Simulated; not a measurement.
# Lu4I5, a composed functional: a self-consistent calculation at fixed positions

Program: an electronic-structure code (development build), plane waves with its own PAW datasets. The cell is a known structure type with other elements put in, then strained and with its atoms displaced. It was generated, and needn't be a real material.

## Input

Lengths are in Å, energies in eV and positions fractional. Keys for the starting density, mixing and convergence are left out.

```yaml
crystal:
  lattice:
    - [0.012335, 4.071855, -0.041814]
    - [9.576387, -2.007477, -0.046379]
    - [2.043911, 0.091897, -8.29643]
  atoms:
    - { symbol: Lu, position: [0.661178, 0.255977, 0.934135] }
    - { symbol: Lu, position: [0.339374, 0.719666, 0.070769] }
    - { symbol: Lu, position: [0.952571, 0.999539, 0.210614] }
    - { symbol: Lu, position: [0.018048, 0.009489, 0.790682] }
    - { symbol: I, position: [0.462393, 0.999201, 0.489742] }
    - { symbol: I, position: [0.141625, 0.359597, 0.178703] }
    - { symbol: I, position: [0.783886, 0.645137, 0.827713] }
    - { symbol: I, position: [0.1518, 0.323404, 0.636788] }
    - { symbol: I, position: [0.796305, 0.666804, 0.34004] }
kpoints:
  mp_grid: { grid: [5, 2, 2], shift: [0.0, 0.5, 0.5] }
magnetization:
  spin_polarized: false
scf:
  occupations: { method: cold, width: 0.1118 }
  lower_state_search: "off"
hamiltonian:
  pseudopotentials: { kind: paw }
  xc:
    exchange: { pbe: { weight: 1.0, kappa: 1.294, mu: 0.2537 } }
    correlation: { pbe: { weight: 1.0, beta: 0.0351 } }
basis:
  ecutwfc: 420
```

## Result

- Free energy: -97111.8000 eV per cell, -10790.2000 eV per atom (its zero depends on the PAW datasets)
- Energy extrapolated to zero smearing: -97111.7931 eV per cell
- Valence electrons: 185
- k-points at the start of the run: 10
- Spin: not polarised

Electrons near each atom are the smooth valence density's integral over a sphere (radii in Å: Lu 1.40, I 1.40). The spheres may overlap, only waves up to 11 Å⁻¹ are summed, and the values aren't ionic charges.

| Atom | Electrons |
|---|---|
| Lu 1 | 22.73 |
| Lu 2 | 22.75 |
| Lu 3 | 22.74 |
| Lu 4 | 22.74 |
| I 5 | 15.18 |
| I 6 | 15.15 |
| I 7 | 15.16 |
| I 8 | 15.17 |
| I 9 | 15.19 |

Long-wave Fourier components of the smooth valence density, as its integral over the cell times exp(-iG·r), in electrons:

| h k l | d, Å | Re | Im |
|---|---|---|---|
| 0 1 0 | 9.288 | 23.1 | -1.87 |
| 0 0 1 | 8.281 | 34.2 | -3.37 |
| 0 1 1 | 7.110 | 12.1 | 3.56 |
| 0 1 -1 | 5.541 | -27.1 | -0.88 |
| 0 2 0 | 4.644 | -5.85 | -9.16 |
| 0 2 1 | 4.557 | -28.7 | -9.61 |
| 0 1 2 | 4.184 | -18.7 | 1.45 |
| 0 0 2 | 4.140 | -18.2 | 0.60 |
| 1 0 0 | 3.978 | 26.5 | 4.91 |
| 1 -1 0 | 3.976 | 20.5 | 8.82 |
| 1 0 1 | 3.692 | -7.02 | 5.06 |
| 0 2 -1 | 3.683 | -33.6 | -4.88 |
| 1 -1 -1 | 3.631 | -28.5 | 1.32 |
| 0 2 2 | 3.555 | -7.07 | 3.03 |

This state isn't known to be the ground state.
